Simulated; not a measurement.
# Se4Sn4, a composed functional: a self-consistent calculation at fixed positions

Program: an electronic-structure code (development build), plane waves with its own PAW datasets. The cell matches entry 1538896 of the Crystallography Open Database, at 1.021 times its volume per atom.

## Input

Lengths are in Å, energies in eV and positions fractional. Keys for the starting density, mixing and convergence are left out.

```yaml
crystal:
  lattice:
    - [11.6492565, 0.0, 0.0]
    - [0.0, 4.21870223, 0.0]
    - [0.0, 0.0, 4.49055177]
  atoms:
    - { symbol: Se, position: [0.118, 0.25, 0.103] }
    - { symbol: Se, position: [0.382, 0.75, 0.603] }
    - { symbol: Se, position: [0.618, 0.25, 0.397] }
    - { symbol: Se, position: [0.882, 0.75, 0.897] }
    - { symbol: Sn, position: [0.855, 0.25, 0.479] }
    - { symbol: Sn, position: [0.645, 0.75, 0.979] }
    - { symbol: Sn, position: [0.355, 0.25, 0.021] }
    - { symbol: Sn, position: [0.145, 0.75, 0.521] }
kpoints:
  mp_grid: { grid: [2, 4, 4], shift: [0.0, 0.0, 0.0] }
magnetization:
  spin_polarized: false
scf:
  occupations: { method: fermi_dirac }
  lower_state_search: "off"
hamiltonian:
  pseudopotentials: { kind: paw }
  xc: { exchange: rpbe, correlation: pbe }
basis:
  ecutwfc: 420
```

## Result

- Free energy: -46034.3032 eV per cell, -5754.2879 eV per atom (its zero depends on the PAW datasets)
- Energy extrapolated to zero smearing: -46034.2961 eV per cell
- Valence electrons: 120
- k-points at the start of the run: 18
- Spin: not polarised

Electrons near each atom are the smooth valence density's integral over a sphere (radii in Å: Se 1.40, Sn 1.40). The spheres may overlap, only waves up to 11 Å⁻¹ are summed, and the values aren't ionic charges.

| Atom | Electrons |
|---|---|
| Se 1 | 14.95 |
| Se 2 | 14.95 |
| Se 3 | 14.95 |
| Se 4 | 14.95 |
| Sn 5 | 12.05 |
| Sn 6 | 12.05 |
| Sn 7 | 12.05 |
| Sn 8 | 12.05 |

Long-wave Fourier components of the smooth valence density, as its integral over the cell times exp(-iG·r), in electrons:

| h k l | d, Å | Re | Im |
|---|---|---|---|
| 2 0 0 | 5.825 | -6.59 | 0.00 |
| 1 0 1 | 4.190 | 5.71 | 0.00 |
| 1 0 -1 | 4.190 | 5.71 | 0.00 |
| 2 0 1 | 3.556 | -24.1 | 0.00 |
| 2 0 -1 | 3.556 | 24.1 | 0.00 |
| 2 1 0 | 3.417 | -12.1 | 0.00 |
| 2 -1 0 | 3.417 | 12.1 | 0.00 |
| 0 1 1 | 3.075 | -31.2 | 0.00 |
| 0 1 -1 | 3.075 | 31.2 | 0.00 |
| 1 1 1 | 2.973 | -48.5 | 0.00 |
| 1 1 -1 | 2.973 | -48.5 | 0.00 |
| 1 -1 1 | 2.973 | 48.5 | 0.00 |
| 1 -1 -1 | 2.973 | 48.5 | 0.00 |
| 3 0 1 | 2.937 | 8.09 | 0.00 |

This state isn't known to be the ground state.
